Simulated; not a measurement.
# Br4In2, PBE: a self-consistent calculation at fixed positions

Program: an electronic-structure code (development build), plane waves with its own PAW datasets. The cell is a known structure type with other elements put in, at an estimated volume. It was generated, and needn't be a real material.

## Input

Lengths are in Å, energies in eV and positions fractional. Keys for the starting density, mixing and convergence are left out.

```yaml
crystal:
  lattice:
    - [2.014393, 3.48903, 0.0]
    - [-2.014393, 3.48903, 0.0]
    - [0.0, 0.0, 12.699018]
  atoms:
    - { symbol: Br, position: [0.3333, 0.3334, 0.0] }
    - { symbol: Br, position: [0.6666, 0.6667, 0.5] }
    - { symbol: In, position: [0.3333, 0.3334, 0.375] }
    - { symbol: In, position: [0.6666, 0.6667, 0.875] }
    - { symbol: Br, position: [0.0, 0.0, 0.25] }
    - { symbol: Br, position: [0.0, 0.0, 0.75] }
kpoints:
  mp_grid: { grid: [5, 5, 2], shift: [0.0, 0.0, 0.0] }
magnetization:
  spin_polarized: false
scf:
  occupations: { method: fermi_dirac }
  lower_state_search: "off"
hamiltonian:
  pseudopotentials: { kind: paw }
  xc: pbe
basis:
  ecutwfc: 420
```

## Result

- Free energy: -22331.7528 eV per cell, -3721.9588 eV per atom (its zero depends on the PAW datasets)
- Energy extrapolated to zero smearing: -22331.6553 eV per cell
- Valence electrons: 54
- k-points at the start of the run: 18
- Spin: not polarised

Electrons near each atom are the smooth valence density's integral over a sphere (radii in Å: Br 1.40, In 1.40). The spheres may overlap, only waves up to 11 Å⁻¹ are summed, and the values aren't ionic charges.

| Atom | Electrons |
|---|---|
| Br 1 | 6.07 |
| Br 2 | 6.07 |
| In 3 | 11.37 |
| In 4 | 11.37 |
| Br 5 | 6.07 |
| Br 6 | 6.07 |

Long-wave Fourier components of the smooth valence density, as the integral over the cell of the density times exp(-iG·r), in electrons:

| h k l | d, Å | Re | Im |
|---|---|---|---|
| 0 0 2 | 6.349 | 0.00 | 22.2 |
| 0 1 0 | 3.489 | -4.83 | 0.00 |
| 1 0 0 | 3.489 | -4.83 | 0.00 |
| 1 1 0 | 3.489 | -4.82 | 0.00 |
| 0 1 1 | 3.364 | -10.1 | 4.13 |
| 0 1 -1 | 3.364 | 10.1 | 4.12 |
| 1 0 1 | 3.364 | -10.1 | 4.12 |
| 1 0 -1 | 3.364 | 10.1 | 4.13 |
| 1 1 1 | 3.364 | 10.1 | -4.12 |
| 1 1 -1 | 3.364 | -10.1 | -4.12 |
| 0 0 4 | 3.175 | -3.29 | 0.00 |
| 0 1 2 | 3.058 | -8.86 | -7.64 |
| 0 1 -2 | 3.058 | -8.86 | 7.64 |
| 1 0 2 | 3.058 | -8.86 | -7.64 |

This state isn't known to be the ground state.
